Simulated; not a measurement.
# P4Li2Cu4, a composed functional: a self-consistent calculation at fixed positions

Program: an electronic-structure code (development build), plane waves with its own PAW datasets. The cell is a crystal's, with a point defect. It was generated, and needn't be a real material.

## Input

Lengths are in Å, energies in eV and positions fractional. Keys for the starting density, mixing and convergence are left out.

```yaml
crystal:
  lattice:
    - [-2.000568, 2.001504, 4.93501]
    - [3.982929, -0.011583, -0.002696]
    - [-0.023165, 7.945168, 0.015338]
  atoms:
    - { symbol: P, position: [0.800302, 0.404745, 0.276212] }
    - { symbol: P, position: [0.773525, 0.394549, 0.808827] }
    - { symbol: P, position: [0.22385, 0.657172, 0.202472] }
    - { symbol: P, position: [0.228034, 0.628504, 0.70088] }
    - { symbol: Li, position: [0.498332, 0.236895, 0.641567] }
    - { symbol: Cu, position: [0.49636, 0.249562, 0.11414] }
    - { symbol: Cu, position: [0.554721, 0.773196, 0.874351] }
    - { symbol: Cu, position: [0.527416, 0.788065, 0.353698] }
    - { symbol: Cu, position: [0.959854, 0.972878, 0.008858] }
    - { symbol: Li, position: [0.000525, 0.97412, 0.497103] }
kpoints:
  mp_grid: { grid: [4, 5, 3], shift: [0.0, 0.0, 0.0] }
magnetization:
  spin_polarized: false
scf:
  occupations: { method: fermi_dirac, width: 0.0627 }
  lower_state_search: "off"
hamiltonian:
  pseudopotentials: { kind: paw }
  xc: { exchange: r2scan, correlation: pbe }
basis:
  ecutwfc: 500
```

## Result

- Free energy: -29970.8322 eV per cell, -2997.0832 eV per atom (its zero depends on the PAW datasets)
- Energy extrapolated to zero smearing: -29970.8140 eV per cell
- Valence electrons: 102
- k-points at the start of the run: 31
- Spin: not polarised

Electrons near each atom are the smooth valence density's integral over a sphere (radii in Å: P 1.39, Li 1.40, Cu 1.40). The spheres may overlap, only waves up to 11 Å⁻¹ are summed, and the values aren't ionic charges.

| Atom | Electrons |
|---|---|
| P 1 | 4.78 |
| P 2 | 4.81 |
| P 3 | 4.85 |
| P 4 | 4.58 |
| Li 5 | 3.09 |
| Cu 6 | 18.76 |
| Cu 7 | 18.75 |
| Cu 8 | 18.58 |
| Cu 9 | 18.03 |
| Li 10 | 2.38 |

Long-wave Fourier components of the smooth valence density, as its integral over the cell times exp(-iG·r), in electrons:

| h k l | d, Å | Re | Im |
|---|---|---|---|
| 0 0 1 | 7.360 | 29.8 | -12.5 |
| 1 0 1 | 5.074 | 0.08 | 16.7 |
| 1 0 0 | 4.930 | -30.9 | 12.3 |
| 1 -1 0 | 3.695 | 11.7 | 13.5 |
| 0 1 0 | 3.691 | 16.5 | 17.1 |
| 1 0 2 | 3.690 | 4.78 | -10.6 |
| 0 0 2 | 3.680 | 6.56 | 11.2 |
| 1 0 -1 | 3.527 | 3.18 | -2.75 |
| 1 -1 1 | 3.514 | 8.98 | -5.67 |
| 0 1 1 | 3.496 | 5.36 | -8.88 |
| 0 1 -1 | 3.133 | 18.8 | -4.23 |
| 1 -1 -1 | 3.124 | 22.6 | -9.65 |
| 1 -1 2 | 2.821 | -21.3 | -3.57 |
| 0 1 2 | 2.804 | -22.4 | 0.42 |

This state isn't known to be the ground state.
